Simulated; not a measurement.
# I2Sb2Se4Mn2, r2SCAN: a self-consistent calculation at fixed positions

Program: an electronic-structure code (development build), plane waves with its own PAW datasets. The cell is strained, with displaced atoms. It was generated, and needn't be a real material.

## Input

Lengths are in Å, energies in eV and positions fractional. Keys for the starting density, mixing and convergence are left out.

```yaml
crystal:
  lattice:
    - [-0.166422, 3.917414, 0.088193]
    - [6.84641, -2.233314, -0.035662]
    - [0.214663, -0.229997, -10.166698]
  atoms:
    - { symbol: I, position: [0.339705, 0.716637, 0.922863] }
    - { symbol: I, position: [0.651501, 0.280075, 0.064557] }
    - { symbol: Sb, position: [0.315606, 0.586303, 0.318241] }
    - { symbol: Sb, position: [0.715153, 0.427018, 0.682472] }
    - { symbol: Se, position: [0.067018, 0.144225, 0.744696] }
    - { symbol: Se, position: [0.928474, 0.852338, 0.262407] }
    - { symbol: Se, position: [0.346614, 0.724066, 0.551333] }
    - { symbol: Se, position: [0.619115, 0.278786, 0.439881] }
    - { symbol: Mn, position: [0.025661, 0.99945, 0.498084] }
    - { symbol: Mn, position: [0.988652, 0.98463, 0.016625] }
kpoints:
  mp_grid: { grid: [5, 3, 2], shift: [0.0, 0.0, 0.0] }
magnetization:
  spin_polarized: false
scf:
  occupations: { method: fermi_dirac }
  lower_state_search: "off"
hamiltonian:
  pseudopotentials: { kind: paw }
  xc: r2scan
basis:
  ecutwfc: 500
```

## Result

- Free energy: -57773.5841 eV per cell, -5777.3584 eV per atom (its zero depends on the PAW datasets)
- Energy extrapolated to zero smearing: -57773.3773 eV per cell
- Valence electrons: 158
- k-points at the start of the run: 16
- Spin: not polarised

Electrons near each atom are the smooth valence density's integral over a sphere (radii in Å: I 1.40, Sb 1.40, Se 1.40, Mn 1.40). The spheres may overlap, only waves up to 11 Å⁻¹ are summed, and the values aren't ionic charges.

| Atom | Electrons |
|---|---|
| I 1 | 15.09 |
| I 2 | 15.08 |
| Sb 3 | 12.98 |
| Sb 4 | 12.87 |
| Se 5 | 14.92 |
| Se 6 | 15.05 |
| Se 7 | 15.03 |
| Se 8 | 14.99 |
| Mn 9 | 14.06 |
| Mn 10 | 14.00 |

Long-wave Fourier components of the smooth valence density, as its integral over the cell times exp(-iG·r), in electrons:

| h k l | d, Å | Re | Im |
|---|---|---|---|
| 0 0 1 | 10.159 | -13.2 | -1.26 |
| 0 1 0 | 6.745 | 11.3 | 2.47 |
| 0 1 1 | 5.664 | 19.0 | -2.37 |
| 0 1 -1 | 5.575 | -4.34 | 1.31 |
| 0 0 2 | 5.080 | 20.9 | 1.44 |
| 0 1 2 | 4.091 | 1.68 | -2.03 |
| 0 1 -2 | 4.025 | 26.8 | 2.08 |
| 1 -1 0 | 3.836 | 8.88 | -4.07 |
| 1 0 0 | 3.671 | 9.70 | -2.23 |
| 1 -1 -1 | 3.647 | 6.66 | 6.11 |
| 1 -1 1 | 3.532 | -6.82 | -0.67 |
| 1 0 -1 | 3.494 | -2.94 | 2.65 |
| 1 0 1 | 3.412 | 11.6 | 5.17 |
| 0 0 3 | 3.386 | 15.3 | -4.55 |

This state isn't known to be the ground state.
